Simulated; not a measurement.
# Ba2Zn2Sb8, a composed functional: a self-consistent calculation at fixed positions

Program: an electronic-structure code (development build), plane waves with its own PAW datasets. The cell is a known structure type with other elements put in, at an estimated volume. It was generated, and needn't be a real material.

## Input

Lengths are in Å, energies in eV and positions fractional. Keys for the starting density, mixing and convergence are left out.

```yaml
crystal:
  lattice:
    - [4.94352, 0.0, 0.0]
    - [2.47176, -8.678823, 0.0]
    - [0.0, 0.0, -6.974827]
  atoms:
    - { symbol: Ba, position: [0.85147, 0.29706, 0.4637] }
    - { symbol: Ba, position: [0.14853, 0.70294, 0.9637] }
    - { symbol: Zn, position: [0.4135, 0.173, 0.0] }
    - { symbol: Zn, position: [0.5865, 0.827, 0.5] }
    - { symbol: Sb, position: [0.3064, 0.3872, 0.197] }
    - { symbol: Sb, position: [0.6936, 0.6128, 0.697] }
    - { symbol: Sb, position: [0.3344, 0.3312, 0.7394] }
    - { symbol: Sb, position: [0.6656, 0.6688, 0.2394] }
    - { symbol: Sb, position: [0.4727, 0.0546, 0.3082] }
    - { symbol: Sb, position: [0.5273, 0.9454, 0.8082] }
    - { symbol: Sb, position: [0.9219, 0.1562, 0.0101] }
    - { symbol: Sb, position: [0.0781, 0.8438, 0.5101] }
kpoints:
  mp_grid: { grid: [4, 2, 3], shift: [0.5, 0.0, 0.5] }
magnetization:
  spin_polarized: false
scf:
  occupations: { method: fermi_dirac }
  lower_state_search: "off"
hamiltonian:
  pseudopotentials: { kind: paw }
  xc:
    exchange: { pbe: { weight: 1.0, kappa: 1.265, mu: 0.1913 } }
    correlation: pbesol
basis:
  ecutwfc: 420
```

## Result

- Free energy: -70293.8381 eV per cell, -5857.8198 eV per atom (its zero depends on the PAW datasets)
- Energy extrapolated to zero smearing: -70293.7403 eV per cell
- Valence electrons: 164
- k-points at the start of the run: 8
- Spin: not polarised

Electrons near each atom are the smooth valence density's integral over a sphere (radii in Å: Ba 1.40, Zn 1.40, Sb 1.40). The spheres may overlap, only waves up to 11 Å⁻¹ are summed, and the values aren't ionic charges.

| Atom | Electrons |
|---|---|
| Ba 1 | 7.55 |
| Ba 2 | 7.55 |
| Zn 3 | 12.48 |
| Zn 4 | 12.48 |
| Sb 5 | 13.30 |
| Sb 6 | 13.30 |
| Sb 7 | 13.26 |
| Sb 8 | 13.26 |
| Sb 9 | 13.32 |
| Sb 10 | 13.32 |
| Sb 11 | 13.18 |
| Sb 12 | 13.18 |

Long-wave Fourier components of the smooth valence density, as its integral over the cell times exp(-iG·r), in electrons:

| h k l | d, Å | Re | Im |
|---|---|---|---|
| 0 1 0 | 8.679 | 12.4 | 0.00 |
| 0 1 1 | 5.437 | -5.80 | -27.2 |
| 0 1 -1 | 5.437 | 5.80 | -27.2 |
| 1 0 0 | 4.755 | -32.6 | 0.00 |
| 1 1 0 | 4.755 | -32.6 | 0.00 |
| 0 2 0 | 4.339 | -20.2 | 0.00 |
| 1 0 1 | 3.929 | -1.47 | -11.8 |
| 1 0 -1 | 3.929 | 1.47 | -11.8 |
| 1 1 1 | 3.929 | 1.47 | 11.8 |
| 1 1 -1 | 3.929 | -1.47 | 11.8 |
| 1 2 0 | 3.759 | 15.0 | 0.00 |
| 1 -1 0 | 3.759 | 15.0 | 0.00 |
| 0 2 1 | 3.684 | -10.6 | -29.3 |
| 0 2 -1 | 3.684 | 10.6 | -29.3 |

This state isn't known to be the ground state.
